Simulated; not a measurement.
# Sb2, a composed functional: a self-consistent calculation at fixed positions

Program: an electronic-structure code (development build), plane waves with its own PAW datasets. The system is an isolated atom, molecule or cluster in a periodic box.

## Input

Lengths are in Å, energies in eV and positions fractional. Keys for the starting density, mixing and convergence are left out.

```yaml
crystal:
  lattice:
    - [13.058991, 0.0, 0.0]
    - [0.0, 11.86744, 0.0]
    - [0.0, 0.0, 10.29349]
  atoms:
    - { symbol: Sb, position: [0.789326, 0.483465, 0.22785] }
    - { symbol: Sb, position: [0.582389, 0.452774, 0.117] }
kpoints:
  mp_grid: { grid: [1, 1, 1], shift: [0.0, 0.0, 0.0] }
magnetization:
  spin_polarized: false
scf:
  occupations: { method: fermi_dirac, width: 0.0214 }
  lower_state_search: "off"
hamiltonian:
  pseudopotentials: { kind: paw }
  xc:
    exchange: { pbe: { weight: 1.0, kappa: 0.841, mu: 0.1653 } }
    correlation: pbesol
basis:
  ecutwfc: 420
```

## Result

- Free energy: -12890.1999 eV per cell, -6445.0999 eV per atom (its zero depends on the PAW datasets)
- Energy extrapolated to zero smearing: -12890.1999 eV per cell
- Valence electrons: 30
- k-points at the start of the run: 1
- Spin: not polarised

Electrons near each atom are the smooth valence density's integral over a sphere (radii in Å: Sb 1.40). The spheres may overlap, only waves up to 11 Å⁻¹ are summed, and the values aren't ionic charges.

| Atom | Electrons |
|---|---|
| Sb 1 | 12.83 |
| Sb 2 | 12.83 |

Long-wave Fourier components of the smooth valence density, as its integral over the cell times exp(-iG·r), in electrons:

| h k l | d, Å | Re | Im |
|---|---|---|---|
| 1 0 0 | 13.059 | -9.06 | 21.2 |
| 0 1 0 | 11.867 | -28.0 | -5.69 |
| 0 0 1 | 10.293 | 12.5 | -23.5 |
| 1 1 0 | 8.783 | 11.6 | -16.8 |
| 1 -1 0 | 8.783 | 4.76 | -23.1 |
| 1 0 1 | 8.084 | 9.42 | 11.6 |
| 1 0 -1 | 8.084 | -26.0 | 2.20 |
| 0 1 1 | 7.776 | -15.6 | 19.0 |
| 0 1 -1 | 7.776 | -7.45 | -25.2 |
| 1 1 1 | 6.681 | -5.63 | -10.8 |
| 1 1 -1 | 6.681 | 24.1 | 2.80 |
| 1 -1 1 | 6.681 | -12.6 | -10.4 |
| 1 -1 -1 | 6.681 | 24.7 | -7.22 |
| 2 0 0 | 6.529 | -4.98 | -5.19 |

This state isn't known to be the ground state.
